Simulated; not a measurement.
# InSm2, r2SCAN: a self-consistent calculation at fixed positions

Program: an electronic-structure code (development build), plane waves with its own PAW datasets. The system is an isolated atom, molecule or cluster in a periodic box.

## Input

Lengths are in Å, energies in eV and positions fractional. Keys for the starting density, mixing and convergence are left out.

```yaml
crystal:
  lattice:
    - [10.1816, 0.0, 0.0]
    - [0.0, 11.002412, 0.0]
    - [0.0, 0.0, 11.870883]
  atoms:
    - { symbol: In, position: [0.577227771, 0.391232201, 0.511806773] }
    - { symbol: Sm, position: [0.482441463, 0.608767799, 0.637390272], spin: 5 }
    - { symbol: Sm, position: [0.422772229, 0.550296845, 0.362609728], spin: 5 }
kpoints:
  mp_grid: { grid: [1, 1, 1], shift: [0.0, 0.0, 0.0] }
magnetization:
  spin_polarized: true
scf:
  occupations: { method: fermi_dirac }
hamiltonian:
  pseudopotentials: { kind: paw }
  xc: r2scan
total_charge: -1
basis:
  ecutwfc: 500
```

## Result

- Free energy: -22124.9730 eV per cell, -7374.9910 eV per atom (its zero depends on the PAW datasets)
- Energy extrapolated to zero smearing: -22124.9272 eV per cell
- Valence electrons: 46
- k-points at the start of the run: 1
- Spin: collinear
- Total spin moment of the cell: about 14.0 μB

Electrons near each atom are the smooth valence density's integral over a sphere (radii in Å: In 1.40, Sm 1.40). The spheres may overlap, only waves up to 11 Å⁻¹ are summed, and the values aren't ionic charges. The spin moments are the program's own, from other spheres that don't overlap.

| Atom | Electrons | Spin moment, μB |
|---|---|---|
| In 1 | 11.46 | 0.30 |
| Sm 2 | 13.78 | 6.06 |
| Sm 3 | 13.79 | 6.05 |

Long-wave Fourier components of the smooth valence density, as its integral over the cell times exp(-iG·r), in electrons:

| h k l | d, Å | Re | Im |
|---|---|---|---|
| 0 0 1 | 11.871 | -32.5 | 0.94 |
| 0 1 0 | 11.002 | -35.9 | 6.27 |
| 1 0 0 | 10.182 | -39.2 | -2.78 |
| 0 1 1 | 8.069 | 22.5 | 0.00 |
| 0 1 -1 | 8.069 | 28.3 | -2.37 |
| 1 0 1 | 7.728 | 23.7 | -2.18 |
| 1 0 -1 | 7.728 | 32.2 | 1.71 |
| 1 1 0 | 7.473 | 37.5 | -2.93 |
| 1 -1 0 | 7.473 | 24.2 | 9.09 |
| 1 1 1 | 6.324 | -20.1 | 0.40 |
| 1 1 -1 | 6.324 | -34.3 | 1.69 |
| 1 -1 1 | 6.324 | -15.8 | -1.63 |
| 1 -1 -1 | 6.324 | -17.5 | -2.41 |
| 0 0 2 | 5.935 | 7.12 | -1.62 |

This state isn't known to be the ground state.
